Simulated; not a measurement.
# Y2Lu2Cl2, r2SCAN: a self-consistent calculation at fixed positions

Program: an electronic-structure code (development build), plane waves with its own PAW datasets. The cell is a known structure type with other elements put in, then strained and with its atoms displaced. It was generated, and needn't be a real material.

## Input

Lengths are in Å, energies in eV and positions fractional. Keys for the starting density, mixing and convergence are left out.

```yaml
crystal:
  lattice:
    - [4.483652, 0.006893, -0.105157]
    - [-2.235856, 3.904324, 0.095745]
    - [-2.457042, 1.402099, 9.44367]
  atoms:
    - { symbol: "Y", position: [0.407026, 0.593981, 0.180733] }
    - { symbol: "Y", position: [0.612021, 0.374097, 0.827236] }
    - { symbol: Lu, position: [0.531141, 0.518693, 0.509109] }
    - { symbol: Cl, position: [0.178412, 0.848771, 0.500935] }
    - { symbol: Cl, position: [0.834963, 0.174111, 0.505272] }
    - { symbol: Lu, position: [0.001321, 0.000543, 0.999142] }
kpoints:
  mp_grid: { grid: [5, 5, 2], shift: [0.5, 0.5, 0.0] }
magnetization:
  spin_polarized: false
scf:
  occupations: { method: fermi_dirac }
  lower_state_search: "off"
hamiltonian:
  pseudopotentials: { kind: paw }
  xc: r2scan
basis:
  ecutwfc: 500
```

## Result

- Free energy: -39373.1377 eV per cell, -6562.1896 eV per atom (its zero depends on the PAW datasets)
- Energy extrapolated to zero smearing: -39373.0200 eV per cell
- Valence electrons: 86
- k-points at the start of the run: 26
- Spin: not polarised

Electrons near each atom are the smooth valence density's integral over a sphere (radii in Å: Y 1.40, Lu 1.40, Cl 1.28). The spheres may overlap, only waves up to 11 Å⁻¹ are summed, and the values aren't ionic charges.

| Atom | Electrons |
|---|---|
| Y 1 | 8.88 |
| Y 2 | 8.94 |
| Lu 3 | 23.21 |
| Cl 4 | 6.47 |
| Cl 5 | 6.47 |
| Lu 6 | 23.03 |

Long-wave Fourier components of the smooth valence density, as its integral over the cell times exp(-iG·r), in electrons:

| h k l | d, Å | Re | Im |
|---|---|---|---|
| 0 0 1 | 9.367 | -4.01 | 1.53 |
| 0 0 2 | 4.684 | 43.0 | -2.10 |
| 1 -1 -1 | 3.871 | -5.50 | 1.82 |
| 0 1 0 | 3.858 | -5.40 | 0.89 |
| 1 0 0 | 3.841 | -5.99 | 4.13 |
| 0 1 1 | 3.786 | 36.7 | -2.75 |
| 1 0 -1 | 3.780 | 36.6 | -2.93 |
| 1 -1 0 | 3.692 | 36.5 | -2.17 |
| 1 -1 -2 | 3.473 | 21.7 | 1.27 |
| 0 1 -1 | 3.383 | 21.6 | -2.38 |
| 1 0 1 | 3.363 | 21.6 | -3.53 |
| 1 0 -2 | 3.245 | 14.1 | 1.03 |
| 0 1 2 | 3.242 | 15.0 | 4.35 |
| 0 0 3 | 3.122 | -17.7 | 4.48 |

This state isn't known to be the ground state.
